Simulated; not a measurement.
# Sn4Si2As10, PBE: a self-consistent calculation at fixed positions

Program: an electronic-structure code (development build), plane waves with its own PAW datasets. The cell is a slab in vacuum. It was generated, and needn't be a real material.

## Input

Lengths are in Å, energies in eV and positions fractional. Keys for the starting density, mixing and convergence are left out.

```yaml
crystal:
  lattice:
    - [5.324361, 0.0, 0.0]
    - [4.2e-05, 10.88761, 0.0]
    - [0.0, 0.0, 15.207811]
  atoms:
    - { symbol: Sn, position: [0.626368, 0.564797, 0.038129] }
    - { symbol: Sn, position: [0.091202, 0.213, 0.041931] }
    - { symbol: Sn, position: [0.108089, 0.687372, 0.163823] }
    - { symbol: Sn, position: [0.612245, 0.051207, 0.171072] }
    - { symbol: Si, position: [0.869009, 0.378385, 0.267702] }
    - { symbol: Si, position: [0.399745, 0.398046, 0.28178] }
    - { symbol: As, position: [0.352814, 0.892715, 0.281767] }
    - { symbol: As, position: [0.894092, 0.8869, 0.271061] }
    - { symbol: As, position: [0.114126, 0.946452, 0.076033] }
    - { symbol: As, position: [0.596904, 0.167306, 0.310348] }
    - { symbol: As, position: [0.680292, 0.279052, 0.112931] }
    - { symbol: As, position: [0.651516, 0.587741, 0.217612] }
    - { symbol: As, position: [0.063995, 0.450426, 0.116245] }
    - { symbol: As, position: [0.085881, 0.148329, 0.238] }
    - { symbol: As, position: [0.622729, 0.784453, 0.066173] }
    - { symbol: As, position: [0.14609, 0.61643, 0.336036] }
kpoints:
  mp_grid: { grid: [4, 2, 1], shift: [0.5, 0.5, 0.0] }
magnetization:
  spin_polarized: false
scf:
  occupations: { method: fermi_dirac }
  lower_state_search: "off"
hamiltonian:
  pseudopotentials: { kind: paw }
  xc: pbe
basis:
  ecutwfc: 420
```

## Result

- Free energy: -73919.0532 eV per cell, -4619.9408 eV per atom (its zero depends on the PAW datasets)
- Energy extrapolated to zero smearing: -73918.8337 eV per cell
- Valence electrons: 214
- k-points at the start of the run: 4
- Spin: not polarised

Electrons near each atom are the smooth valence density's integral over a sphere (radii in Å: Sn 1.40, Si 1.40, As 1.40). The spheres may overlap, only waves up to 11 Å⁻¹ are summed, and the values aren't ionic charges.

| Atom | Electrons |
|---|---|
| Sn 1 | 12.27 |
| Sn 2 | 12.18 |
| Sn 3 | 12.23 |
| Sn 4 | 12.38 |
| Si 5 | 3.12 |
| Si 6 | 2.98 |
| As 7 | 13.85 |
| As 8 | 13.87 |
| As 9 | 13.64 |
| As 10 | 13.94 |
| As 11 | 14.03 |
| As 12 | 13.93 |
| As 13 | 13.99 |
| As 14 | 13.79 |
| As 15 | 13.88 |
| As 16 | 13.69 |

Long-wave Fourier components of the smooth valence density, as its integral over the cell times exp(-iG·r), in electrons:

| h k l | d, Å | Re | Im |
|---|---|---|---|
| 0 0 1 | 15.208 | 73.5 | -154 |
| 0 1 0 | 10.888 | 8.24 | 7.59 |
| 0 1 1 | 8.853 | 1.94 | -13.6 |
| 0 1 -1 | 8.853 | -10.9 | 9.69 |
| 0 0 2 | 7.604 | -45.1 | -57.8 |
| 0 1 2 | 6.234 | -20.9 | 1.21 |
| 0 1 -2 | 6.234 | -12.6 | -9.55 |
| 0 2 0 | 5.444 | -1.93 | -20.1 |
| 1 0 0 | 5.324 | 11.4 | 8.41 |
| 0 2 1 | 5.125 | -20.6 | 1.58 |
| 0 2 -1 | 5.125 | 13.6 | 5.49 |
| 0 0 3 | 5.069 | 14.0 | -6.78 |
| 1 0 1 | 5.025 | 10.8 | 4.42 |
| 1 0 -1 | 5.025 | 1.69 | 20.9 |

This state isn't known to be the ground state.
